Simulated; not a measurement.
# W2BiCuO8, PBEsol: a self-consistent calculation at fixed positions

Program: an electronic-structure code (development build), plane waves with its own PAW datasets. The cell matches entry 2002544 of the Crystallography Open Database, at 1.028 times its volume per atom.

## Input

Lengths are in Å, energies in eV and positions fractional. Keys for the starting density, mixing and convergence are left out.

```yaml
crystal:
  lattice:
    - [6.13026748, 0.0, 0.0]
    - [-2.12795169, 5.75876761, 0.0]
    - [-0.16398516, -2.11748562, 4.58430768]
  atoms:
    - { symbol: W, position: [0.0449, 0.6198, 0.3987] }
    - { symbol: W, position: [0.3816, 0.5812, 0.8943] }
    - { symbol: Bi, position: [0.7119, 0.0995, 0.6489] }
    - { symbol: Cu, position: [0.2125, 0.1007, 0.1463] }
    - { symbol: O, position: [0.167, 0.794, 0.186] }
    - { symbol: O, position: [0.943, 0.847, 0.621] }
    - { symbol: O, position: [0.796, 0.367, 0.119] }
    - { symbol: O, position: [0.204, 0.392, 0.102] }
    - { symbol: O, position: [0.497, 0.365, 0.647] }
    - { symbol: O, position: [0.66, 0.815, 0.096] }
    - { symbol: O, position: [0.047, 0.411, 0.617] }
    - { symbol: O, position: [0.371, 0.792, 0.685] }
kpoints:
  mp_grid: { grid: [3, 4, 4], shift: [0.0, 0.5, 0.5] }
magnetization:
  spin_polarized: true
scf:
  occupations: { method: gaussian, width: 0.0208 }
hamiltonian:
  pseudopotentials: { kind: paw }
  xc: pbesol
basis:
  ecutwfc: 420
```

## Result

- Free energy: -43830.7589 eV per cell, -3652.5632 eV per atom (its zero depends on the PAW datasets)
- Energy extrapolated to zero smearing: -43830.7589 eV per cell
- Valence electrons: 110
- k-points at the start of the run: 24
- Spin: collinear, with every site's spin moment under 0.01 μB

Electrons near each atom are the smooth valence density's integral over a sphere (radii in Å: W 1.40, Bi 1.40, Cu 1.40, O 0.95). The spheres may overlap, only waves up to 11 Å⁻¹ are summed, and the values aren't ionic charges.

| Atom | Electrons |
|---|---|
| W 1 | 13.90 |
| W 2 | 13.53 |
| Bi 3 | 12.54 |
| Cu 4 | 18.64 |
| O 5 | 5.81 |
| O 6 | 5.76 |
| O 7 | 5.74 |
| O 8 | 5.76 |
| O 9 | 5.69 |
| O 10 | 5.72 |
| O 11 | 5.73 |
| O 12 | 5.74 |

Long-wave Fourier components of the smooth valence density, as the integral over the cell of the density times exp(-iG·r), in electrons:

| h k l | d, Å | Re | Im |
|---|---|---|---|
| 1 0 0 | 5.645 | 7.86 | -19.8 |
| 0 1 0 | 5.228 | -2.07 | 1.26 |
| 1 -1 0 | 4.901 | -5.32 | 4.31 |
| 0 0 1 | 4.584 | 5.08 | -2.75 |
| 0 1 -1 | 4.509 | 2.69 | 0.70 |
| 1 0 -1 | 3.945 | 5.47 | 2.46 |
| 1 -1 1 | 3.809 | -1.70 | -1.67 |
| 1 1 -1 | 3.293 | 16.6 | -36.8 |
| 1 0 1 | 3.268 | -23.1 | -29.0 |
| 1 1 0 | 3.256 | 1.46 | 4.25 |
| 2 -1 0 | 3.023 | -14.2 | -24.0 |
| 1 -1 -1 | 3.022 | 32.9 | 9.31 |
| 1 -2 1 | 2.919 | 17.5 | -28.0 |
| 0 1 1 | 2.897 | -0.51 | -8.91 |

This state isn't known to be the ground state.
